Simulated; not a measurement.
# SrV2O6, r2SCAN +U: a self-consistent calculation at fixed positions

Program: an electronic-structure code (development build), plane waves with its own PAW datasets. The cell is a crystal's, with a point defect. It was generated, and needn't be a real material. It carries a charge of -2 e.

## Input

Lengths are in Å, energies in eV and positions fractional. Keys for the starting density, mixing and convergence are left out.

```yaml
crystal:
  lattice:
    - [7.694185, -0.005321, 0.012008]
    - [-0.002661, 3.823938, -0.001574]
    - [0.006004, -0.001574, 3.853827]
  atoms:
    - { symbol: Sr, position: [0.744488, 0.50226, 0.49939] }
    - { symbol: V, position: [0.996043, 0.016453, 0.020516], spin: 2.0 }
    - { symbol: V, position: [0.505087, 0.003283, 0.9985], spin: 2.0 }
    - { symbol: O, position: [0.248776, 0.981735, 0.000937] }
    - { symbol: O, position: [0.743239, 0.979301, 0.005521] }
    - { symbol: O, position: [0.996125, 0.478204, 0.015891] }
    - { symbol: O, position: [0.504152, 0.479975, 0.006808] }
    - { symbol: O, position: [0.005438, 0.005264, 0.485271] }
    - { symbol: O, position: [0.501, 0.008115, 0.51049] }
kpoints:
  mp_grid: { grid: [3, 5, 5], shift: [0.5, 0.0, 0.0] }
magnetization:
  spin_polarized: true
scf:
  occupations: { method: fermi_dirac, width: 0.0882 }
hamiltonian:
  pseudopotentials: { kind: paw }
  xc: r2scan
  hubbard:
    projectors: all-electron-ortho-atomic
    sites: [{ species: V, l: d, u_eff: 1.42 }]
total_charge: -2
basis:
  ecutwfc: 500
```

## Result

- Free energy: -12788.3438 eV per cell, -1420.9271 eV per atom (its zero depends on the PAW datasets)
- Energy extrapolated to zero smearing: -12788.3178 eV per cell
- Valence electrons: 74
- k-points at the start of the run: 38
- Spin: collinear
- Total spin moment of the cell: about 2.0 μB

Electrons near each atom are the smooth valence density's integral over a sphere (radii in Å: Sr 1.40, V 1.40, O 0.95). The spheres may overlap, only waves up to 11 Å⁻¹ are summed, and the values aren't ionic charges. The spin moments are the program's own, from other spheres that don't overlap.

| Atom | Electrons | Spin moment, μB |
|---|---|---|
| Sr 1 | 8.20 | 0.00 |
| V 2 | 13.75 | 0.83 |
| V 3 | 13.73 | 0.89 |
| O 4 | 5.68 | -0.18 |
| O 5 | 5.89 | 0.00 |
| O 6 | 5.82 | -0.04 |
| O 7 | 5.82 | -0.04 |
| O 8 | 5.80 | -0.04 |
| O 9 | 5.80 | -0.04 |

Long-wave Fourier components of the smooth valence density, as the integral over the cell of the density times exp(-iG·r), in electrons:

| h k l | d, Å | Re | Im |
|---|---|---|---|
| 1 0 0 | 7.694 | -0.52 | 9.23 |
| 0 0 1 | 3.854 | 23.2 | -2.24 |
| 2 0 0 | 3.847 | 23.2 | -1.51 |
| 0 1 0 | 3.824 | 23.2 | -1.64 |
| 1 0 1 | 3.450 | 0.13 | -6.79 |
| 1 0 -1 | 3.442 | -0.26 | -2.16 |
| 1 -1 0 | 3.426 | 0.08 | -4.48 |
| 1 1 0 | 3.422 | -0.10 | -5.95 |
| 2 0 1 | 2.727 | 10.8 | -1.38 |
| 2 0 -1 | 2.718 | 10.7 | 1.51 |
| 0 1 -1 | 2.716 | 10.9 | -0.18 |
| 2 -1 0 | 2.714 | 10.8 | 2.96 |
| 0 1 1 | 2.713 | 10.5 | -1.34 |
| 2 1 0 | 2.710 | 10.9 | -4.12 |

This state isn't known to be the ground state.
